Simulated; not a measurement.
# Co3TbGa2, r2SCAN: a self-consistent calculation at fixed positions

Program: an electronic-structure code (development build), plane waves with its own PAW datasets. The cell matches entry 1524349 of the Crystallography Open Database, at 1.002 times its volume per atom.

## Input

Lengths are in Å, energies in eV and positions fractional. Keys for the starting density, mixing and convergence are left out.

```yaml
crystal:
  lattice:
    - [4.409017, 7.636639, 0.0]
    - [-4.409017, 7.636639, 0.0]
    - [0.0, 0.0, 4.065321]
  atoms:
    - { symbol: Co, position: [0.5, 0.5, 0.5] }
    - { symbol: Co, position: [0.5, 0.0, 0.5] }
    - { symbol: Co, position: [0.0, 0.5, 0.5] }
    - { symbol: Tb, position: [0.0, 0.0, 0.0] }
    - { symbol: Ga, position: [0.3333, 0.3334, 0.0] }
    - { symbol: Ga, position: [0.6666, 0.6667, 0.0] }
kpoints:
  mp_grid: { grid: [3, 3, 5], shift: [0.0, 0.0, 0.5] }
magnetization:
  spin_polarized: false
scf:
  occupations: { method: cold, width: 0.1344 }
hamiltonian:
  pseudopotentials: { kind: paw }
  xc: r2scan
basis:
  ecutwfc: 500
```

## Result

- Free energy: -32908.5181 eV per cell, -5484.7530 eV per atom (its zero depends on the PAW datasets)
- Energy extrapolated to zero smearing: -32908.5109 eV per cell
- Valence electrons: 96
- k-points at the start of the run: 23 (the crystal's symmetry wasn't imposed)
- Spin: not polarised

Electrons near each atom are the smooth valence density's integral over a sphere (radii in Å: Co 1.39, Tb 1.40, Ga 1.40). The spheres may overlap, only waves up to 11 Å⁻¹ are summed, and the values aren't ionic charges.

| Atom | Electrons |
|---|---|
| Co 1 | 15.78 |
| Co 2 | 15.78 |
| Co 3 | 15.78 |
| Tb 4 | 16.58 |
| Ga 5 | 11.48 |
| Ga 6 | 11.48 |

Long-wave Fourier components of the smooth valence density, as its integral over the cell times exp(-iG·r), in electrons:

| h k l | d, Å | Re | Im |
|---|---|---|---|
| 0 1 0 | 7.637 | -11.3 | 0.00 |
| 1 0 0 | 7.637 | -11.3 | 0.00 |
| 1 1 0 | 7.637 | -11.2 | 0.00 |
| 1 -1 0 | 4.409 | 21.2 | 0.01 |
| 1 2 0 | 4.409 | 21.2 | -0.01 |
| 2 1 0 | 4.409 | 21.2 | 0.01 |
| 0 0 1 | 4.065 | -8.30 | 0.00 |
| 0 2 0 | 3.818 | 45.2 | 0.01 |
| 2 0 0 | 3.818 | 45.2 | -0.01 |
| 2 2 0 | 3.818 | 45.2 | 0.00 |
| 0 1 1 | 3.588 | 16.6 | 0.00 |
| 0 1 -1 | 3.588 | 16.6 | 0.00 |
| 1 0 1 | 3.588 | 16.6 | 0.00 |
| 1 0 -1 | 3.588 | 16.6 | 0.00 |

This state isn't known to be the ground state.
